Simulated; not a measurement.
# NdZn5, r2SCAN: a self-consistent calculation at fixed positions

Program: an electronic-structure code (development build), plane waves with its own PAW datasets. The cell is disordered. It was generated, and needn't be a real material.

## Input

Lengths are in Å, energies in eV and positions fractional. Keys for the starting density, mixing and convergence are left out.

```yaml
crystal:
  lattice:
    - [5.112769, 0.141517, -0.74084]
    - [0.007922, 4.446263, 0.192239]
    - [0.56642, 0.456436, 5.165007]
  atoms:
    - { symbol: Nd, position: [0.821453, 0.904218, 0.173931] }
    - { symbol: Zn, position: [0.304496, 0.96625, 0.895133] }
    - { symbol: Zn, position: [0.512758, 0.453008, 0.929219] }
    - { symbol: Zn, position: [0.566971, 0.365166, 0.46712] }
    - { symbol: Zn, position: [0.01857, 0.392587, 0.666115] }
    - { symbol: Zn, position: [0.331731, 0.87185, 0.44427] }
kpoints:
  mp_grid: { grid: [4, 4, 4], shift: [0.5, 0.0, 0.5] }
magnetization:
  spin_polarized: false
scf:
  occupations: { method: fermi_dirac, width: 0.139 }
  lower_state_search: standard
hamiltonian:
  pseudopotentials: { kind: paw }
  xc: r2scan
basis:
  ecutwfc: 500
```

## Result

- Free energy: -23970.8416 eV per cell, -3995.1403 eV per atom (its zero depends on the PAW datasets)
- Energy extrapolated to zero smearing: -23970.5207 eV per cell
- Valence electrons: 74
- k-points at the start of the run: 32
- Spin: not polarised

Electrons near each atom are the smooth valence density's integral over a sphere (radii in Å: Nd 1.40, Zn 1.40). The spheres may overlap, only waves up to 11 Å⁻¹ are summed, and the values aren't ionic charges.

| Atom | Electrons |
|---|---|
| Nd 1 | 11.54 |
| Zn 2 | 11.46 |
| Zn 3 | 11.37 |
| Zn 4 | 11.39 |
| Zn 5 | 11.14 |
| Zn 6 | 11.38 |

Long-wave Fourier components of the smooth valence density, as its integral over the cell times exp(-iG·r), in electrons:

| h k l | d, Å | Re | Im |
|---|---|---|---|
| 0 0 1 | 5.168 | -2.82 | 4.94 |
| 1 0 0 | 5.163 | -13.8 | -5.67 |
| 0 1 0 | 4.411 | 0.49 | -2.00 |
| 1 0 -1 | 3.719 | -11.9 | -0.83 |
| 0 1 1 | 3.596 | 15.6 | -6.65 |
| 1 0 1 | 3.590 | 8.97 | 3.84 |
| 1 1 0 | 3.400 | 9.65 | -9.35 |
| 1 -1 0 | 3.309 | -2.33 | -11.6 |
| 0 1 -1 | 3.157 | -3.70 | 14.3 |
| 1 -1 -1 | 2.954 | 13.3 | 6.93 |
| 1 1 1 | 2.948 | 11.6 | -0.50 |
| 1 1 -1 | 2.744 | -10.9 | 8.58 |
| 1 -1 1 | 2.645 | 13.8 | -6.41 |
| 0 0 2 | 2.584 | 12.8 | 10.4 |

This state isn't known to be the ground state.
